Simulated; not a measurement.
# SiZr2O8, r2SCAN: a self-consistent calculation at fixed positions

Program: an electronic-structure code (development build), plane waves with its own PAW datasets. The cell is a crystal's, with a point defect. It was generated, and needn't be a real material.

## Input

Lengths are in Å, energies in eV and positions fractional. Keys for the starting density, mixing and convergence are left out.

```yaml
crystal:
  lattice:
    - [-3.291533, 3.316352, 2.970021]
    - [3.331518, -3.27987, 2.973903]
    - [3.397506, 3.385843, -2.929597]
  atoms:
    - { symbol: Si, position: [0.359935, 0.588103, 0.751897] }
    - { symbol: Zr, position: [0.890616, 0.144072, 0.790057] }
    - { symbol: Zr, position: [0.129421, 0.848894, 0.219593] }
    - { symbol: O, position: [0.249664, 0.188034, 0.094096] }
    - { symbol: O, position: [0.19547, 0.654027, 0.923091] }
    - { symbol: O, position: [0.644136, 0.213278, 0.447144] }
    - { symbol: O, position: [0.168791, 0.264704, 0.565168] }
    - { symbol: O, position: [0.756931, 0.820559, 0.964171] }
    - { symbol: O, position: [0.813403, 0.753712, 0.463979] }
    - { symbol: O, position: [0.395181, 0.833813, 0.585615] }
    - { symbol: O, position: [0.815318, 0.402452, 0.077146] }
kpoints:
  mp_grid: { grid: [4, 4, 4], shift: [0.0, 0.5, 0.5] }
magnetization:
  spin_polarized: false
scf:
  occupations: { method: gaussian, width: 0.0197 }
  lower_state_search: "off"
hamiltonian:
  pseudopotentials: { kind: paw }
  xc: r2scan
basis:
  ecutwfc: 500
```

## Result

- Free energy: -13578.5797 eV per cell, -1234.4163 eV per atom (its zero depends on the PAW datasets)
- Energy extrapolated to zero smearing: -13578.5782 eV per cell
- Valence electrons: 76
- k-points at the start of the run: 32
- Spin: not polarised

Electrons near each atom are the smooth valence density's integral over a sphere (radii in Å: Si 1.40, Zr 1.40, O 0.95). The spheres may overlap, only waves up to 11 Å⁻¹ are summed, and the values aren't ionic charges.

| Atom | Electrons |
|---|---|
| Si 1 | 7.02 |
| Zr 2 | 10.15 |
| Zr 3 | 10.33 |
| O 4 | 5.54 |
| O 5 | 5.99 |
| O 6 | 5.36 |
| O 7 | 5.96 |
| O 8 | 5.80 |
| O 9 | 5.35 |
| O 10 | 5.72 |
| O 11 | 5.56 |

Long-wave Fourier components of the smooth valence density, as its integral over the cell times exp(-iG·r), in electrons:

| h k l | d, Å | Re | Im |
|---|---|---|---|
| 0 0 1 | 4.823 | 3.23 | 2.23 |
| 1 -1 0 | 4.674 | -1.80 | 1.77 |
| 0 1 0 | 4.483 | 8.55 | 1.87 |
| 1 0 0 | 4.472 | 12.0 | -1.33 |
| 1 0 -1 | 4.425 | 11.4 | 0.51 |
| 0 1 -1 | 4.420 | -7.14 | 2.77 |
| 1 -1 -1 | 3.363 | 19.7 | -0.15 |
| 1 -1 1 | 3.350 | -19.9 | -1.70 |
| 1 1 -1 | 2.972 | 1.89 | -1.09 |
| 0 1 1 | 2.728 | -1.52 | 2.03 |
| 1 0 1 | 2.723 | 5.10 | -0.97 |
| 1 0 -2 | 2.691 | 5.50 | 4.34 |
| 0 1 -2 | 2.686 | 1.19 | 1.71 |
| 1 -2 0 | 2.662 | 0.91 | 2.53 |

This state isn't known to be the ground state.
